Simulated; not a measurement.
# Fe2W2O8Pt, PBE: a self-consistent calculation at fixed positions

Program: an electronic-structure code (development build), plane waves with its own PAW datasets. The cell is a crystal's, with a point defect. It was generated, and needn't be a real material.

## Input

Lengths are in Å, energies in eV and positions fractional. Keys for the starting density, mixing and convergence are left out.

```yaml
crystal:
  lattice:
    - [4.907519, -0.041595, 0.047996]
    - [-0.050152, 6.009408, -0.021976]
    - [0.050249, -0.019082, 5.222506]
  atoms:
    - { symbol: Fe, position: [0.481759, 0.66901, 0.243669] }
    - { symbol: Fe, position: [0.497939, 0.326105, 0.770763] }
    - { symbol: W, position: [0.982197, 0.196698, 0.248031] }
    - { symbol: W, position: [0.001722, 0.823977, 0.75553] }
    - { symbol: O, position: [0.211288, 0.116846, 0.570166] }
    - { symbol: O, position: [0.806459, 0.096982, 0.918517] }
    - { symbol: O, position: [0.789515, 0.920207, 0.460432] }
    - { symbol: O, position: [0.201704, 0.897588, 0.104423] }
    - { symbol: O, position: [0.258018, 0.386949, 0.095028] }
    - { symbol: O, position: [0.68778, 0.376563, 0.370277] }
    - { symbol: O, position: [0.73853, 0.63477, 0.905952] }
    - { symbol: O, position: [0.229583, 0.596628, 0.621184] }
    - { symbol: Pt, position: [0.968587, 0.362093, 0.775918] }
kpoints:
  mp_grid: { grid: [4, 3, 4], shift: [0.0, 0.0, 0.5] }
magnetization:
  spin_polarized: false
scf:
  occupations: { method: fermi_dirac }
  lower_state_search: "off"
hamiltonian:
  pseudopotentials: { kind: paw }
  xc: pbe
basis:
  ecutwfc: 420
```

## Result

- Free energy: -46783.2053 eV per cell, -3598.7081 eV per atom (its zero depends on the PAW datasets)
- Energy extrapolated to zero smearing: -46782.9480 eV per cell
- Valence electrons: 126
- k-points at the start of the run: 24
- Spin: not polarised

Electrons near each atom are the smooth valence density's integral over a sphere (radii in Å: Fe 1.40, W 1.40, O 0.95, Pt 1.40). The spheres may overlap, only waves up to 11 Å⁻¹ are summed, and the values aren't ionic charges.

| Atom | Electrons |
|---|---|
| Fe 1 | 15.25 |
| Fe 2 | 15.70 |
| W 3 | 12.82 |
| W 4 | 12.99 |
| O 5 | 5.65 |
| O 6 | 5.82 |
| O 7 | 5.64 |
| O 8 | 5.60 |
| O 9 | 5.70 |
| O 10 | 5.63 |
| O 11 | 5.72 |
| O 12 | 5.72 |
| Pt 13 | 17.64 |

Long-wave Fourier components of the smooth valence density, as its integral over the cell times exp(-iG·r), in electrons:

| h k l | d, Å | Re | Im |
|---|---|---|---|
| 0 1 0 | 6.009 | -13.2 | -13.7 |
| 0 0 1 | 5.222 | 5.47 | 14.6 |
| 1 0 0 | 4.906 | 11.7 | 1.73 |
| 0 1 -1 | 3.955 | -16.1 | 5.70 |
| 0 1 1 | 3.928 | 8.90 | -7.89 |
| 1 -1 0 | 3.832 | 13.4 | 9.70 |
| 1 1 0 | 3.770 | 19.6 | -7.05 |
| 1 0 1 | 3.611 | -2.40 | 14.4 |
| 1 0 -1 | 3.542 | 4.40 | -13.1 |
| 1 -1 1 | 3.119 | 23.1 | -4.95 |
| 1 1 1 | 3.072 | -23.4 | -11.9 |
| 1 -1 -1 | 3.061 | -22.8 | 5.77 |
| 1 1 -1 | 3.041 | 23.4 | 7.03 |
| 0 2 0 | 3.004 | -16.9 | 11.4 |

This state isn't known to be the ground state.
